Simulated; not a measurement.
# Ge4Rh4Lu4, r2SCAN: a self-consistent calculation at fixed positions

Program: an electronic-structure code (development build), plane waves with its own PAW datasets. The cell is disordered. It was generated, and needn't be a real material.

## Input

Lengths are in Å, energies in eV and positions fractional. Keys for the starting density, mixing and convergence are left out.

```yaml
crystal:
  lattice:
    - [5.056137, -0.33339, 1.762784]
    - [0.352797, 7.45645, 0.361708]
    - [0.501253, -0.018781, 5.852387]
  atoms:
    - { symbol: Ge, position: [0.524826, 0.158927, 0.594191] }
    - { symbol: Ge, position: [0.353637, 0.237652, 0.303884] }
    - { symbol: Ge, position: [0.570774, 0.960301, 0.300173] }
    - { symbol: Ge, position: [0.215715, 0.292751, 0.974646] }
    - { symbol: Rh, position: [0.072393, 0.983178, 0.063069] }
    - { symbol: Rh, position: [0.68562, 0.134453, 0.91958] }
    - { symbol: Rh, position: [0.12231, 0.004259, 0.615876] }
    - { symbol: Rh, position: [0.383448, 0.513721, 0.605628] }
    - { symbol: Lu, position: [0.885397, 0.572364, 0.02612] }
    - { symbol: Lu, position: [0.299501, 0.693465, 0.218029] }
    - { symbol: Lu, position: [0.654677, 0.809316, 0.678975] }
    - { symbol: Lu, position: [0.899191, 0.410067, 0.557138] }
kpoints:
  mp_grid: { grid: [4, 3, 4], shift: [0.5, 0.5, 0.5] }
magnetization:
  spin_polarized: false
scf:
  occupations: { method: cold, width: 0.1104 }
  lower_state_search: "off"
hamiltonian:
  pseudopotentials: { kind: paw }
  xc: r2scan
basis:
  ecutwfc: 500
```

## Result

- Free energy: -101846.8273 eV per cell, -8487.2356 eV per atom (its zero depends on the PAW datasets)
- Energy extrapolated to zero smearing: -101846.8267 eV per cell
- Valence electrons: 224
- k-points at the start of the run: 24
- Spin: not polarised

Electrons near each atom are the smooth valence density's integral over a sphere (radii in Å: Ge 1.40, Rh 1.40, Lu 1.40). The spheres may overlap, only waves up to 11 Å⁻¹ are summed, and the values aren't ionic charges.

| Atom | Electrons |
|---|---|
| Ge 1 | 13.75 |
| Ge 2 | 13.68 |
| Ge 3 | 13.76 |
| Ge 4 | 13.40 |
| Rh 5 | 16.40 |
| Rh 6 | 16.67 |
| Rh 7 | 16.63 |
| Rh 8 | 16.43 |
| Lu 9 | 23.01 |
| Lu 10 | 23.13 |
| Lu 11 | 23.07 |
| Lu 12 | 23.17 |

Long-wave Fourier components of the smooth valence density, as the integral over the cell of the density times exp(-iG·r), in electrons:

| h k l | d, Å | Re | Im |
|---|---|---|---|
| 0 1 0 | 7.463 | 3.26 | -1.22 |
| 0 0 1 | 5.355 | -6.11 | 8.17 |
| 1 0 0 | 4.897 | -5.77 | -2.85 |
| 1 0 1 | 4.692 | -8.01 | 1.88 |
| 0 1 1 | 4.467 | 13.5 | 8.46 |
| 0 1 -1 | 4.242 | -8.51 | 4.51 |
| 1 -1 0 | 4.139 | -12.6 | 3.63 |
| 1 1 0 | 4.050 | -24.4 | -2.37 |
| 1 1 1 | 4.018 | 7.00 | -0.03 |
| 1 -1 1 | 3.928 | -2.31 | 6.08 |
| 0 2 0 | 3.731 | 12.0 | -10.7 |
| 0 2 1 | 3.143 | -20.7 | -21.1 |
| 1 0 -1 | 3.046 | 54.1 | -3.86 |
| 1 -2 0 | 3.002 | 43.3 | -1.18 |

This state isn't known to be the ground state.
